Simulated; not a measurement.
# Si2Ni3S2, r2SCAN: a self-consistent calculation at fixed positions

Program: an electronic-structure code (development build), plane waves with its own PAW datasets. The cell is a known structure type with other elements put in, then strained and with its atoms displaced. It was generated, and needn't be a real material.

## Input

Lengths are in Å, energies in eV and positions fractional. Keys for the starting density, mixing and convergence are left out.

```yaml
crystal:
  lattice:
    - [2.544252, -1.465239, -4.155158]
    - [0.001982, 2.921484, -4.150761]
    - [2.555967, 1.474291, 4.159131]
  atoms:
    - { symbol: Si, position: [0.95793, 0.961993, 0.969809] }
    - { symbol: Si, position: [0.416816, 0.45157, 0.493803] }
    - { symbol: Ni, position: [0.49687, 0.980657, 0.514868] }
    - { symbol: Ni, position: [0.967453, 0.511295, 0.440446] }
    - { symbol: Ni, position: [0.979388, 0.037201, 0.53336] }
    - { symbol: S, position: [0.307312, 0.215528, 0.832513] }
    - { symbol: S, position: [0.734734, 0.735411, 0.133607] }
kpoints:
  mp_grid: { grid: [4, 4, 4], shift: [0.0, 0.5, 0.5] }
magnetization:
  spin_polarized: false
scf:
  occupations: { method: fermi_dirac }
  lower_state_search: "off"
hamiltonian:
  pseudopotentials: { kind: paw }
  xc: r2scan
basis:
  ecutwfc: 500
```

## Result

- Free energy: -20624.1977 eV per cell, -2946.3140 eV per atom (its zero depends on the PAW datasets)
- Energy extrapolated to zero smearing: -20624.1504 eV per cell
- Valence electrons: 74
- k-points at the start of the run: 32
- Spin: not polarised

Electrons near each atom are the smooth valence density's integral over a sphere (radii in Å: Si 1.40, Ni 1.38, S 1.32). The spheres may overlap, only waves up to 11 Å⁻¹ are summed, and the values aren't ionic charges.

| Atom | Electrons |
|---|---|
| Si 1 | 3.22 |
| Si 2 | 3.54 |
| Ni 3 | 18.74 |
| Ni 4 | 18.59 |
| Ni 5 | 18.76 |
| S 6 | 6.34 |
| S 7 | 5.96 |

Long-wave Fourier components of the smooth valence density, as its integral over the cell times exp(-iG·r), in electrons:

| h k l | d, Å | Re | Im |
|---|---|---|---|
| 0 0 1 | 4.167 | -40.3 | -0.17 |
| 1 1 -1 | 4.155 | 11.7 | -2.27 |
| 1 0 0 | 4.152 | 13.4 | 4.55 |
| 0 1 0 | 4.138 | 15.4 | -0.69 |
| 1 1 0 | 3.599 | -18.7 | -3.79 |
| 0 1 -1 | 3.596 | -17.9 | -8.93 |
| 1 0 -1 | 3.595 | -16.8 | 1.56 |
| 1 0 1 | 2.550 | -7.11 | -6.28 |
| 1 1 -2 | 2.550 | -7.47 | 7.23 |
| 2 1 -1 | 2.544 | -7.71 | -6.63 |
| 0 1 1 | 2.543 | -7.89 | 10.1 |
| 1 2 -1 | 2.538 | -8.67 | 10.7 |
| 1 -1 0 | 2.535 | -8.35 | 1.40 |
| 0 1 -2 | 2.175 | 11.6 | 13.8 |

This state isn't known to be the ground state.
